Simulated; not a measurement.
# InKRb2F6, r2SCAN: a self-consistent calculation at fixed positions

Program: an electronic-structure code (development build), plane waves with its own PAW datasets. The cell is strained, with displaced atoms. It was generated, and needn't be a real material. It carries a charge of -2 e.

## Input

Lengths are in Å, energies in eV and positions fractional. Keys for the starting density, mixing and convergence are left out.

```yaml
crystal:
  lattice:
    - [-0.002388, 6.412563, -0.004494]
    - [6.419063, -0.002388, 0.004073]
    - [3.205451, 3.208272, -4.552455]
  atoms:
    - { symbol: In, position: [0.070622, 0.012267, 0.94002] }
    - { symbol: K, position: [0.496445, 0.493491, 0.008758] }
    - { symbol: Rb, position: [0.740147, 0.229578, 0.493355] }
    - { symbol: Rb, position: [0.273845, 0.776879, 0.465029] }
    - { symbol: F, position: [0.255482, 0.817693, 0.001017] }
    - { symbol: F, position: [0.815128, 0.70475, 0.018193] }
    - { symbol: F, position: [0.754536, 0.215252, 0.974414] }
    - { symbol: F, position: [0.203486, 0.25819, 0.976197] }
    - { symbol: F, position: [0.212098, 0.237829, 0.53834] }
    - { symbol: F, position: [0.802756, 0.804508, 0.385312] }
kpoints:
  mp_grid: { grid: [4, 4, 4], shift: [0.0, 0.5, 0.5] }
magnetization:
  spin_polarized: false
scf:
  occupations: { method: fermi_dirac, width: 0.0131 }
  lower_state_search: "off"
hamiltonian:
  pseudopotentials: { kind: paw }
  xc: r2scan
total_charge: -2
basis:
  ecutwfc: 500
```

## Result

- Free energy: -18561.7346 eV per cell, -1856.1735 eV per atom (its zero depends on the PAW datasets)
- Energy extrapolated to zero smearing: -18561.7346 eV per cell
- Valence electrons: 84
- k-points at the start of the run: 32
- Spin: not polarised

Electrons near each atom are the smooth valence density's integral over a sphere (radii in Å: In 1.40, K 1.40, Rb 1.40, F 0.96). The spheres may overlap, only waves up to 11 Å⁻¹ are summed, and the values aren't ionic charges.

| Atom | Electrons |
|---|---|
| In 1 | 12.71 |
| K 2 | 7.99 |
| Rb 3 | 7.52 |
| Rb 4 | 7.52 |
| F 5 | 6.91 |
| F 6 | 6.75 |
| F 7 | 6.73 |
| F 8 | 6.80 |
| F 9 | 6.84 |
| F 10 | 6.77 |

Long-wave Fourier components of the smooth valence density, as the integral over the cell of the density times exp(-iG·r), in electrons:

| h k l | d, Å | Re | Im |
|---|---|---|---|
| 0 1 0 | 5.249 | 9.95 | -2.20 |
| 1 0 1 | 5.246 | 11.1 | -0.13 |
| 0 1 1 | 5.243 | 10.3 | 3.28 |
| 1 0 0 | 5.239 | 9.09 | -4.92 |
| 0 0 1 | 4.552 | 18.2 | 0.23 |
| 1 -1 0 | 4.538 | 15.2 | -5.09 |
| 1 1 1 | 4.535 | 16.8 | -2.90 |
| 1 -1 1 | 3.217 | 10.2 | -5.82 |
| 1 1 2 | 3.213 | 11.9 | -0.37 |
| 1 1 0 | 3.213 | 10.5 | -4.49 |
| 1 -1 -1 | 3.211 | 10.3 | -7.04 |
| 0 2 1 | 3.209 | 13.9 | 0.70 |
| 2 0 1 | 3.206 | 13.3 | -1.28 |
| 0 1 -1 | 2.745 | -7.01 | -1.64 |

This state isn't known to be the ground state.
